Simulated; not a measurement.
# FeF4Sr2, a composed functional +U: a self-consistent calculation at fixed positions

Program: an electronic-structure code (development build), plane waves with its own PAW datasets. The cell is a known structure type with other elements put in, at an estimated volume. It was generated, and needn't be a real material.

## Input

Lengths are in Å, energies in eV and positions fractional. Keys for the starting density, mixing and convergence are left out.

```yaml
crystal:
  lattice:
    - [0.0, 3.90357564, 0.0]
    - [3.90357564, 0.0, 0.0]
    - [1.95178732, 1.95178732, -6.37083725]
  atoms:
    - { symbol: Fe, position: [0.0, 0.0, 0.0] }
    - { symbol: F, position: [0.151, 0.151, 0.698] }
    - { symbol: F, position: [0.849, 0.849, 0.302] }
    - { symbol: Sr, position: [0.352, 0.352, 0.296] }
    - { symbol: Sr, position: [0.648, 0.648, 0.704] }
    - { symbol: F, position: [0.0, 0.5, 0.0] }
    - { symbol: F, position: [0.5, 0.0, 0.0] }
kpoints:
  mp_grid: { grid: [5, 5, 3], shift: [0.5, 0.5, 0.0] }
magnetization:
  spin_polarized: false
scf:
  occupations: { method: gaussian, width: 0.0824 }
  lower_state_search: "off"
hamiltonian:
  pseudopotentials: { kind: paw }
  xc: { exchange: { rpbe: 0.68, slater: 0.32 }, correlation: lyp }
  hubbard:
    projectors: all-electron-ortho-atomic
    sites: [{ species: Fe, l: d, u: 5.02, j: 0.61 }]
basis:
  ecutwfc: 420
```

## Result

- Free energy: -14674.5340 eV per cell, -2096.3620 eV per atom (its zero depends on the PAW datasets)
- Energy extrapolated to zero smearing: -14674.5194 eV per cell
- Valence electrons: 64
- k-points at the start of the run: 24
- Spin: not polarised

Electrons near each atom are the smooth valence density's integral over a sphere (radii in Å: Fe 1.40, F 0.96, Sr 1.40). The spheres may overlap, only waves up to 11 Å⁻¹ are summed, and the values aren't ionic charges.

| Atom | Electrons |
|---|---|
| Fe 1 | 16.65 |
| F 2 | 6.74 |
| F 3 | 6.74 |
| Sr 4 | 8.08 |
| Sr 5 | 8.08 |
| F 6 | 6.79 |
| F 7 | 6.79 |

Eigenvalues of the Hubbard occupation matrices (for one spin):

- Fe 1 3d: 0.15 0.28 0.99 0.99 0.99

Long-wave Fourier components of the smooth valence density, as its integral over the cell times exp(-iG·r), in electrons:

| h k l | d, Å | Re | Im |
|---|---|---|---|
| 0 0 1 | 6.371 | 18.9 | 0.00 |
| 0 1 0 | 3.732 | 12.8 | 0.00 |
| 0 1 1 | 3.732 | 12.8 | 0.00 |
| 1 0 0 | 3.732 | 12.8 | 0.00 |
| 1 0 1 | 3.732 | 12.8 | 0.00 |
| 0 0 2 | 3.185 | 5.87 | 0.00 |
| 0 1 2 | 2.874 | 9.25 | 0.00 |
| 1 0 2 | 2.874 | 9.25 | 0.00 |
| 0 1 -1 | 2.874 | 9.25 | 0.00 |
| 1 0 -1 | 2.874 | 9.25 | 0.00 |
| 1 1 1 | 2.760 | 19.2 | 0.00 |
| 1 -1 0 | 2.760 | 19.2 | 0.00 |
| 1 1 0 | 2.533 | -4.69 | 0.00 |
| 1 1 2 | 2.533 | -4.69 | 0.00 |

This state isn't known to be the ground state.
